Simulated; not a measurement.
# AuF5Cu, HSE06: a self-consistent calculation at fixed positions

Program: an electronic-structure code (development build), plane waves with its own PAW datasets. The cell is a known structure type with other elements put in, then strained and with its atoms displaced. It was generated, and needn't be a real material.

## Input

Lengths are in Å, energies in eV and positions fractional. Keys for the starting density, mixing and convergence are left out.

```yaml
crystal:
  lattice:
    - [5.743783, 0.002391, -0.000676]
    - [0.035507, 5.15917, -0.000906]
    - [-0.587322, -1.158586, 3.616045]
  atoms:
    - { symbol: Au, position: [0.997494, 0.042558, 0.050667] }
    - { symbol: F, position: [0.142762, 0.283298, 0.804432] }
    - { symbol: F, position: [0.871041, 0.764947, 0.186453] }
    - { symbol: F, position: [0.512971, 0.506136, 0.465637] }
    - { symbol: F, position: [0.694069, 0.162529, 0.874459] }
    - { symbol: F, position: [0.312458, 0.857067, 0.092355] }
    - { symbol: Cu, position: [0.474168, 0.508102, 0.020382] }
kpoints:
  mp_grid: { grid: [2, 2, 3], shift: [0, 0, 0] }
magnetization:
  spin_polarized: false
scf:
  occupations: { method: fermi_dirac, width: 0.0446 }
hamiltonian:
  pseudopotentials: { kind: paw }
  xc: hse06
basis:
  ecutwfc: 420
```

## Result

The hybrid ran on the mesh above. Its free energy and density were then corrected to a 3×4×5 mesh, by adding the change that a PBE run showed between the two meshes.

- Free energy: -23810.4442 eV per cell, -3401.4920 eV per atom (its zero depends on the PAW datasets)
- Valence electrons: 73
- k-points at the start of the run: 8
- Spin: not polarised

Electrons near each atom are the smooth valence density's integral over a sphere (radii in Å: Au 1.40, F 0.96, Cu 1.40). The spheres may overlap, only waves up to 11 Å⁻¹ are summed, and the values aren't ionic charges.

| Atom | Electrons |
|---|---|
| Au 1 | 18.07 |
| F 2 | 6.71 |
| F 3 | 6.75 |
| F 4 | 6.78 |
| F 5 | 6.71 |
| F 6 | 6.70 |
| Cu 7 | 18.87 |

Long-wave Fourier components of the smooth valence density, as its integral over the cell times exp(-iG·r), in electrons:

| h k l | d, Å | Re | Im |
|---|---|---|---|
| 1 0 0 | 5.671 | -3.60 | -2.27 |
| 0 1 0 | 4.913 | -1.71 | -3.27 |
| 1 -1 0 | 3.792 | 31.1 | 7.30 |
| 1 1 0 | 3.639 | 31.3 | -1.02 |
| 0 0 1 | 3.616 | 35.3 | -6.27 |
| 0 1 -1 | 3.459 | -8.44 | 0.12 |
| 1 0 -1 | 3.294 | 1.06 | -2.06 |
| 1 1 -1 | 3.128 | 21.9 | 6.34 |
| 1 0 1 | 2.851 | 2.46 | -3.92 |
| 2 0 0 | 2.836 | 20.4 | 4.42 |
| 1 -1 1 | 2.805 | 6.11 | -2.06 |
| 0 1 1 | 2.562 | 18.2 | -2.80 |
| 2 -1 0 | 2.501 | 3.20 | -0.70 |
| 1 -1 -1 | 2.462 | 18.3 | 12.0 |

This state isn't known to be the ground state.
